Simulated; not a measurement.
# InNSc3, r2SCAN: a self-consistent calculation at fixed positions

Program: an electronic-structure code (development build), plane waves with its own PAW datasets. The cell is a slab in vacuum. It was generated, and needn't be a real material.

## Input

Lengths are in Å, energies in eV and positions fractional. Keys for the starting density, mixing and convergence are left out.

```yaml
crystal:
  lattice:
    - [4.5978, 0.0, 0.0]
    - [0.100721, -4.545098, 0.0]
    - [0.0, 0.0, 19.29618491]
  atoms:
    - { symbol: In, position: [0.00196, 0.009447, 0.44050158] }
    - { symbol: "N", position: [0.491266, 0.492439, 0.55826875] }
    - { symbol: Sc, position: [0.999288, 0.493635, 0.55759973] }
    - { symbol: Sc, position: [0.5136, 0.476678, 0.44346336] }
    - { symbol: Sc, position: [0.49583, 0.980513, 0.55949842] }
kpoints:
  mp_grid: { grid: [4, 4, 1], shift: [0.0, 0.5, 0.0] }
magnetization:
  spin_polarized: false
scf:
  occupations: { method: fermi_dirac }
  lower_state_search: "off"
hamiltonian:
  pseudopotentials: { kind: paw }
  xc: r2scan
efield:
  axis: 3
  dipole_correction: true
  amplitude: -0.119
basis:
  ecutwfc: 500
```

## Result

- Free energy: -12420.8363 eV per cell, -2484.1673 eV per atom (its zero depends on the PAW datasets)
- Energy extrapolated to zero smearing: -12420.7553 eV per cell
- Valence electrons: 51
- k-points at the start of the run: 8
- Spin: not polarised

Electrons near each atom are the smooth valence density's integral over a sphere (radii in Å: In 1.40, N 1.02, Sc 1.40). The spheres may overlap, only waves up to 11 Å⁻¹ are summed, and the values aren't ionic charges.

| Atom | Electrons |
|---|---|
| In 1 | 11.49 |
| N 2 | 4.83 |
| Sc 3 | 9.46 |
| Sc 4 | 9.40 |
| Sc 5 | 9.47 |

Long-wave Fourier components of the smooth valence density, as its integral over the cell times exp(-iG·r), in electrons:

| h k l | d, Å | Re | Im |
|---|---|---|---|
| 0 0 1 | 19.296 | -46.8 | 1.12 |
| 0 0 2 | 9.648 | 35.6 | -2.01 |
| 0 0 3 | 6.432 | -20.4 | 2.51 |
| 0 0 4 | 4.824 | 4.52 | -2.61 |
| 1 0 0 | 4.597 | -2.25 | 0.16 |
| 0 1 0 | 4.545 | -2.28 | -1.32 |
| 1 0 1 | 4.471 | 2.51 | -2.68 |
| 1 0 -1 | 4.471 | 1.82 | 2.37 |
| 0 1 1 | 4.424 | 1.47 | -1.15 |
| 0 1 -1 | 4.424 | 3.06 | 3.60 |
| 1 0 2 | 4.150 | -2.52 | 4.59 |
| 1 0 -2 | 4.150 | -1.27 | -4.33 |
| 0 1 2 | 4.112 | -0.71 | 3.27 |
| 0 1 -2 | 4.112 | -3.59 | -5.20 |

This state isn't known to be the ground state.
